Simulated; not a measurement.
# BiRbF6, r2SCAN: a self-consistent calculation at fixed positions

Program: an electronic-structure code (development build), plane waves with its own PAW datasets. The cell is a known structure type with other elements put in, at an estimated volume, with no exact symmetry. It was generated, and needn't be a real material.

## Input

Lengths are in Å, energies in eV and positions fractional. Keys for the starting density, mixing and convergence are left out.

```yaml
crystal:
  lattice:
    - [3.74402771, 2.2373265, 2.71076773]
    - [-3.82905935, 2.27332081, 2.80498049]
    - [-0.01134358, -4.16252078, 2.46314446]
  atoms:
    - { symbol: Bi, position: [0.991374, 0.005571, 0.99974] }
    - { symbol: Rb, position: [0.498793, 0.500644, 0.496933] }
    - { symbol: F, position: [0.718076, 0.780698, 0.099139] }
    - { symbol: F, position: [0.107171, 0.715276, 0.784663] }
    - { symbol: F, position: [0.784439, 0.100404, 0.716881] }
    - { symbol: F, position: [0.286054, 0.217444, 0.901337] }
    - { symbol: F, position: [0.895451, 0.286089, 0.21474] }
    - { symbol: F, position: [0.207715, 0.902893, 0.27484] }
kpoints:
  mp_grid: { grid: [4, 4, 4], shift: [0.5, 0.5, 0.0] }
magnetization:
  spin_polarized: false
scf:
  occupations: { method: fermi_dirac }
  lower_state_search: "off"
hamiltonian:
  pseudopotentials: { kind: paw }
  xc: r2scan
basis:
  ecutwfc: 500
```

## Result

- Free energy: -20547.0554 eV per cell, -2568.3819 eV per atom (its zero depends on the PAW datasets)
- Energy extrapolated to zero smearing: -20547.0554 eV per cell
- Valence electrons: 66
- k-points at the start of the run: 32
- Spin: not polarised

Electrons near each atom are the smooth valence density's integral over a sphere (radii in Å: Bi 1.40, Rb 1.40, F 0.96). The spheres may overlap, only waves up to 11 Å⁻¹ are summed, and the values aren't ionic charges.

| Atom | Electrons |
|---|---|
| Bi 1 | 14.65 |
| Rb 2 | 7.45 |
| F 3 | 6.80 |
| F 4 | 6.79 |
| F 5 | 6.89 |
| F 6 | 6.78 |
| F 7 | 6.84 |
| F 8 | 6.88 |

Long-wave Fourier components of the smooth valence density, as its integral over the cell times exp(-iG·r), in electrons:

| h k l | d, Å | Re | Im |
|---|---|---|---|
| 0 1 0 | 5.223 | 15.0 | -0.42 |
| 1 0 0 | 5.092 | 15.2 | 0.54 |
| 0 0 1 | 4.781 | 15.5 | -0.16 |
| 1 -1 0 | 3.786 | 11.9 | 0.53 |
| 0 1 -1 | 3.729 | 11.8 | -0.24 |
| 1 0 -1 | 3.704 | 11.2 | 0.54 |
| 1 1 0 | 3.521 | 16.1 | 0.34 |
| 0 1 1 | 3.354 | 15.1 | -0.08 |
| 1 0 1 | 3.302 | 15.2 | -0.11 |
| 1 1 -1 | 3.064 | 11.1 | 0.04 |
| 1 -1 -1 | 2.980 | 11.2 | 0.77 |
| 1 -1 1 | 2.956 | 9.84 | -0.22 |
| 1 1 1 | 2.651 | -21.1 | -0.10 |
| 0 2 0 | 2.612 | -5.15 | -0.59 |

This state isn't known to be the ground state.
